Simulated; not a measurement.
# As4Ag2Zr2, r2SCAN: a self-consistent calculation at fixed positions

Program: an electronic-structure code (development build), plane waves with its own PAW datasets. The cell is a known structure type with other elements put in, at an estimated volume. It was generated, and needn't be a real material.

## Input

Lengths are in Å, energies in eV and positions fractional. Keys for the starting density, mixing and convergence are left out.

```yaml
crystal:
  lattice:
    - [3.862782, 0.0, 0.0]
    - [0.0, 3.900812, 0.0]
    - [0.0, 0.0, 10.110377]
  atoms:
    - { symbol: As, position: [0.25, 0.25, 0.1793] }
    - { symbol: As, position: [0.75, 0.75, 0.8207] }
    - { symbol: Ag, position: [0.25, 0.75, 0.0001] }
    - { symbol: Ag, position: [0.75, 0.25, 0.9999] }
    - { symbol: Zr, position: [0.25, 0.25, 0.7301] }
    - { symbol: Zr, position: [0.75, 0.75, 0.2699] }
    - { symbol: As, position: [0.25, 0.75, 0.4955] }
    - { symbol: As, position: [0.75, 0.25, 0.5045] }
kpoints:
  mp_grid: { grid: [5, 5, 2], shift: [0.5, 0.0, 0.0] }
magnetization:
  spin_polarized: false
scf:
  occupations: { method: cold, width: 0.2699 }
  lower_state_search: "off"
hamiltonian:
  pseudopotentials: { kind: paw }
  xc: r2scan
basis:
  ecutwfc: 500
```

## Result

- Free energy: -43060.2773 eV per cell, -5382.5347 eV per atom (its zero depends on the PAW datasets)
- Energy extrapolated to zero smearing: -43060.2671 eV per cell
- Valence electrons: 122
- k-points at the start of the run: 18
- Spin: not polarised

Electrons near each atom are the smooth valence density's integral over a sphere (radii in Å: As 1.40, Ag 1.40, Zr 1.40). The spheres may overlap, only waves up to 11 Å⁻¹ are summed, and the values aren't ionic charges.

| Atom | Electrons |
|---|---|
| As 1 | 14.31 |
| As 2 | 14.31 |
| Ag 3 | 18.33 |
| Ag 4 | 18.33 |
| Zr 5 | 9.83 |
| Zr 6 | 9.83 |
| As 7 | 14.07 |
| As 8 | 14.07 |

Long-wave Fourier components of the smooth valence density, as its integral over the cell times exp(-iG·r), in electrons:

| h k l | d, Å | Re | Im |
|---|---|---|---|
| 0 0 1 | 10.110 | 17.3 | 0.00 |
| 0 0 2 | 5.055 | 24.4 | 0.00 |
| 0 1 1 | 3.639 | -5.65 | 0.00 |
| 0 1 -1 | 3.639 | 5.65 | 0.00 |
| 1 0 1 | 3.608 | -6.96 | 0.00 |
| 1 0 -1 | 3.608 | 6.96 | 0.00 |
| 0 0 3 | 3.370 | -10.3 | 0.00 |
| 0 1 2 | 3.088 | -20.1 | 0.00 |
| 0 1 -2 | 3.088 | 20.1 | 0.00 |
| 1 0 2 | 3.069 | -17.7 | 0.00 |
| 1 0 -2 | 3.069 | 17.7 | 0.00 |
| 1 1 0 | 2.745 | 13.2 | 0.00 |
| 1 -1 0 | 2.745 | -13.2 | 0.00 |
| 1 1 1 | 2.649 | -2.19 | 0.00 |

This state isn't known to be the ground state.
